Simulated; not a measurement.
# Ni2Y2In4, a composed functional: a self-consistent calculation at fixed positions

Program: an electronic-structure code (development build), plane waves with its own PAW datasets. The cell is strained, with displaced atoms. It was generated, and needn't be a real material.

## Input

Lengths are in Å, energies in eV and positions fractional. Keys for the starting density, mixing and convergence are left out.

```yaml
crystal:
  lattice:
    - [4.25565, -0.005599, -0.005227]
    - [2.134585, -5.190225, 0.007684]
    - [0.008842, 0.014429, -7.226412]
  atoms:
    - { symbol: Ni, position: [0.80223, 0.423354, 0.754351] }
    - { symbol: Ni, position: [0.205176, 0.590245, 0.246803] }
    - { symbol: "Y", position: [0.079974, 0.853231, 0.746717] }
    - { symbol: "Y", position: [0.928558, 0.131244, 0.250488] }
    - { symbol: In, position: [0.354958, 0.294225, 0.946497] }
    - { symbol: In, position: [0.649299, 0.706567, 0.455561] }
    - { symbol: In, position: [0.64125, 0.719731, 0.055482] }
    - { symbol: In, position: [0.356368, 0.285077, 0.547008] }
kpoints:
  mp_grid: { grid: [5, 4, 3], shift: [0.0, 0.0, 0.5] }
magnetization:
  spin_polarized: false
scf:
  occupations: { method: fermi_dirac }
  lower_state_search: "off"
hamiltonian:
  pseudopotentials: { kind: paw }
  xc: { exchange: slater, correlation: none }
basis:
  ecutwfc: 420
```

## Result

- Free energy: -40032.1090 eV per cell, -5004.0136 eV per atom (its zero depends on the PAW datasets)
- Energy extrapolated to zero smearing: -40032.0506 eV per cell
- Valence electrons: 110
- k-points at the start of the run: 31
- Spin: not polarised

Electrons near each atom are the smooth valence density's integral over a sphere (radii in Å: Ni 1.38, Y 1.40, In 1.40). The spheres may overlap, only waves up to 11 Å⁻¹ are summed, and the values aren't ionic charges.

| Atom | Electrons |
|---|---|
| Ni 1 | 17.74 |
| Ni 2 | 17.73 |
| Y 3 | 8.87 |
| Y 4 | 8.86 |
| In 5 | 11.69 |
| In 6 | 11.70 |
| In 7 | 11.70 |
| In 8 | 11.67 |

Long-wave Fourier components of the smooth valence density, as its integral over the cell times exp(-iG·r), in electrons:

| h k l | d, Å | Re | Im |
|---|---|---|---|
| 0 0 1 | 7.226 | 0.19 | 0.04 |
| 0 1 0 | 5.187 | -27.7 | 1.81 |
| 0 1 -1 | 4.222 | -16.5 | 1.45 |
| 0 1 1 | 4.206 | 15.6 | -1.27 |
| 1 1 0 | 3.941 | -3.80 | 0.11 |
| 1 0 0 | 3.934 | -1.47 | -0.47 |
| 0 0 2 | 3.613 | -13.9 | -0.42 |
| 1 1 1 | 3.461 | 15.7 | -1.59 |
| 1 0 1 | 3.460 | -13.9 | 0.26 |
| 1 1 -1 | 3.459 | -15.1 | 2.20 |
| 1 0 -1 | 3.450 | 13.9 | -0.67 |
| 0 1 -2 | 2.970 | 8.97 | -0.45 |
| 0 1 2 | 2.959 | 13.3 | -2.11 |
| 1 2 0 | 2.687 | 10.0 | 1.58 |

This state isn't known to be the ground state.
